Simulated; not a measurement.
# Na2PtS2, a composed functional: a self-consistent calculation at fixed positions

Program: an electronic-structure code (development build), plane waves with its own PAW datasets. The cell is a known structure type with other elements put in, then strained and with its atoms displaced. It was generated, and needn't be a real material.

## Input

Lengths are in Å, energies in eV and positions fractional. Keys for the starting density, mixing and convergence are left out.

```yaml
crystal:
  lattice:
    - [-0.005343, -0.025624, 3.355396]
    - [4.072168, -3.05951, 1.695992]
    - [4.224872, 3.254534, -1.709937]
  atoms:
    - { symbol: Na, position: [0.515451, 0.683141, 0.694351] }
    - { symbol: Na, position: [0.514635, 0.301316, 0.309332] }
    - { symbol: Pt, position: [0.01363, 0.994781, 0.013044] }
    - { symbol: S, position: [0.739549, 0.773396, 0.218855] }
    - { symbol: S, position: [0.269429, 0.222178, 0.7825] }
kpoints:
  mp_grid: { grid: [4, 3, 2], shift: [0, 0, 0] }
magnetization:
  spin_polarized: false
scf:
  occupations: { method: fermi_dirac }
hamiltonian:
  pseudopotentials: { kind: paw }
  xc:
    exchange: pbe
    correlation: pbe
    exx: { coeff: 0.403, omega: 0.121 }
basis:
  ecutwfc: 420
```

## Result

The hybrid ran on the mesh above. Its free energy and density were then corrected to a 6×4×4 mesh, by adding the change that a PBE run showed between the two meshes.

- Free energy: -17309.8785 eV per cell, -3461.9757 eV per atom (its zero depends on the PAW datasets)
- Valence electrons: 48
- k-points at the start of the run: 14
- Spin: not polarised

Electrons near each atom are the smooth valence density's integral over a sphere (radii in Å: Na 1.40, Pt 1.40, S 1.32). The spheres may overlap, only waves up to 11 Å⁻¹ are summed, and the values aren't ionic charges.

| Atom | Electrons |
|---|---|
| Na 1 | 8.31 |
| Na 2 | 8.32 |
| Pt 3 | 17.87 |
| S 4 | 5.98 |
| S 5 | 5.83 |

Long-wave Fourier components of the smooth valence density, as the integral over the cell of the density times exp(-iG·r), in electrons:

| h k l | d, Å | Re | Im |
|---|---|---|---|
| 0 0 1 | 5.124 | 11.2 | -1.17 |
| 0 1 0 | 4.898 | 10.5 | 0.22 |
| 0 1 1 | 4.145 | 10.4 | -1.02 |
| 0 1 -1 | 3.141 | 19.4 | 2.02 |
| 1 0 -1 | 3.113 | 10.3 | -0.29 |
| 1 1 0 | 3.107 | 10.3 | -0.74 |
| 1 1 -1 | 2.979 | -3.69 | 0.79 |
| 1 0 0 | 2.941 | -2.78 | 0.34 |
| 0 1 2 | 2.574 | 21.0 | -0.91 |
| 0 0 2 | 2.562 | -3.74 | -1.26 |
| 0 2 1 | 2.487 | 20.0 | 0.83 |
| 0 2 0 | 2.449 | -3.37 | -0.39 |
| 1 0 -2 | 2.448 | 16.8 | 0.05 |
| 1 1 1 | 2.421 | 17.2 | -1.66 |

This state isn't known to be the ground state.
